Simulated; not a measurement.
# Cu3N, r2SCANh: a self-consistent calculation at fixed positions

Program: an electronic-structure code (development build), plane waves with its own PAW datasets. The cell matches entry 1010167 of the Crystallography Open Database, at 1.041 times its volume per atom.

## Input

Lengths are in Å, energies in eV and positions fractional. Keys for the starting density, mixing and convergence are left out.

```yaml
crystal:
  lattice:
    - [3.858425, 0.0, 0.0]
    - [0.0, 3.858425, 0.0]
    - [0.0, 0.0, 3.858425]
  atoms:
    - { symbol: Cu, position: [0.5, 0.0, 0.0] }
    - { symbol: Cu, position: [0.0, 0.5, 0.0] }
    - { symbol: Cu, position: [0.0, 0.0, 0.5] }
    - { symbol: "N", position: [0.0, 0.0, 0.0] }
kpoints:
  mp_grid: { grid: [3, 3, 3], shift: [0, 0, 0] }
magnetization:
  spin_polarized: false
scf:
  occupations: { method: fermi_dirac }
hamiltonian:
  pseudopotentials: { kind: paw }
  xc: r2scanh
basis:
  ecutwfc: 500
```

## Result

The hybrid ran on the mesh above. Its free energy and density were then corrected to a 5×5×5 mesh, by adding the change that an r2SCAN run showed between the two meshes.

- Free energy: -20274.8353 eV per cell, -5068.7088 eV per atom (its zero depends on the PAW datasets)
- Valence electrons: 62
- k-points at the start of the run: 4
- Spin: not polarised

Electrons near each atom are the smooth valence density's integral over a sphere (radii in Å: Cu 1.40, N 1.02). The spheres may overlap, only waves up to 11 Å⁻¹ are summed, and the values aren't ionic charges.

| Atom | Electrons |
|---|---|
| Cu 1 | 18.94 |
| Cu 2 | 18.94 |
| Cu 3 | 18.94 |
| N 4 | 5.05 |

Long-wave Fourier components of the smooth valence density, as its integral over the cell times exp(-iG·r), in electrons:

| h k l | d, Å | Re | Im |
|---|---|---|---|
| 0 0 1 | 3.858 | 19.9 | 0.00 |
| 0 1 0 | 3.858 | 19.9 | 0.00 |
| 1 0 0 | 3.858 | 19.9 | 0.00 |
| 0 1 1 | 2.728 | -10.8 | 0.00 |
| 0 1 -1 | 2.728 | -10.8 | 0.00 |
| 1 0 1 | 2.728 | -10.8 | 0.00 |
| 1 0 -1 | 2.728 | -10.8 | 0.00 |
| 1 1 0 | 2.728 | -10.8 | 0.00 |
| 1 -1 0 | 2.728 | -10.8 | 0.00 |
| 1 1 1 | 2.228 | -34.7 | 0.00 |
| 1 1 -1 | 2.228 | -34.7 | 0.00 |
| 1 -1 1 | 2.228 | -34.7 | 0.00 |
| 1 -1 -1 | 2.228 | -34.7 | 0.00 |
| 0 0 2 | 1.929 | 35.3 | 0.00 |

This state isn't known to be the ground state.
